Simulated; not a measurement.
# SnCoS4Cu2, r2SCAN +U: a self-consistent calculation at fixed positions

Program: an electronic-structure code (development build), plane waves with its own PAW datasets. The cell is strained, with displaced atoms. It was generated, and needn't be a real material.

## Input

Lengths are in Å, energies in eV and positions fractional. Keys for the starting density, mixing and convergence are left out.

```yaml
crystal:
  lattice:
    - [0.017342, 5.29068, -0.014384]
    - [5.244618, 0.017342, 0.008596]
    - [2.622386, 2.668392, -5.302506]
  atoms:
    - { symbol: Sn, position: [0.50639, 0.516001, 0.01363] }
    - { symbol: Co, position: [0.006897, 0.037655, 0.954214] }
    - { symbol: S, position: [0.378551, 0.367918, 0.715248] }
    - { symbol: S, position: [0.579422, 0.091754, 0.2763] }
    - { symbol: S, position: [0.811441, 0.882406, 0.764203] }
    - { symbol: S, position: [0.140299, 0.63708, 0.297602] }
    - { symbol: Cu, position: [0.784187, 0.245169, 0.477566] }
    - { symbol: Cu, position: [0.194149, 0.694487, 0.5341] }
kpoints:
  mp_grid: { grid: [4, 4, 4], shift: [0.0, 0.5, 0.5] }
magnetization:
  spin_polarized: true
scf:
  occupations: { method: gaussian, width: 0.2499 }
hamiltonian:
  pseudopotentials: { kind: paw }
  xc: r2scan
  hubbard:
    projectors: all-electron-ortho-atomic
    sites: [{ species: Cu, l: d, u: 5.61, j: 0.56 }]
basis:
  ecutwfc: 500
```

## Result

- Free energy: -28054.7229 eV per cell, -3506.8404 eV per atom (its zero depends on the PAW datasets)
- Energy extrapolated to zero smearing: -28054.7208 eV per cell
- Valence electrons: 93
- k-points at the start of the run: 32
- Spin: collinear
- Total spin moment of the cell: about 3.0 μB

Electrons near each atom are the smooth valence density's integral over a sphere (radii in Å: Sn 1.40, Co 1.39, S 1.32, Cu 1.40). The spheres may overlap, only waves up to 11 Å⁻¹ are summed, and the values aren't ionic charges. The spin moments are the program's own, from other spheres that don't overlap.

| Atom | Electrons | Spin moment, μB |
|---|---|---|
| Sn 1 | 12.69 | 0.01 |
| Co 2 | 16.40 | 2.28 |
| S 3 | 5.59 | 0.07 |
| S 4 | 5.47 | 0.08 |
| S 5 | 5.92 | 0.04 |
| S 6 | 6.12 | 0.04 |
| Cu 7 | 18.92 | 0.04 |
| Cu 8 | 19.55 | 0.04 |

Long-wave Fourier components of the smooth valence density, as the integral over the cell of the density times exp(-iG·r), in electrons:

| h k l | d, Å | Re | Im |
|---|---|---|---|
| 0 0 1 | 5.300 | -10.9 | 4.65 |
| 1 0 1 | 4.744 | -1.54 | 6.09 |
| 1 0 0 | 4.723 | 10.8 | 0.16 |
| 0 1 0 | 4.707 | -0.55 | -2.78 |
| 0 1 1 | 4.694 | 5.76 | 2.48 |
| 1 1 1 | 3.737 | -7.37 | -11.0 |
| 1 -1 0 | 3.712 | -8.78 | 8.10 |
| 1 1 2 | 3.056 | 49.0 | -3.30 |
| 1 1 0 | 3.052 | 44.0 | 12.6 |
| 1 -1 1 | 3.049 | 48.1 | 11.6 |
| 1 -1 -1 | 3.032 | 50.5 | -12.6 |
| 1 0 2 | 2.946 | 1.84 | 8.93 |
| 0 1 -1 | 2.935 | 12.3 | -3.39 |
| 1 0 -1 | 2.931 | -7.32 | -4.57 |

This state isn't known to be the ground state.
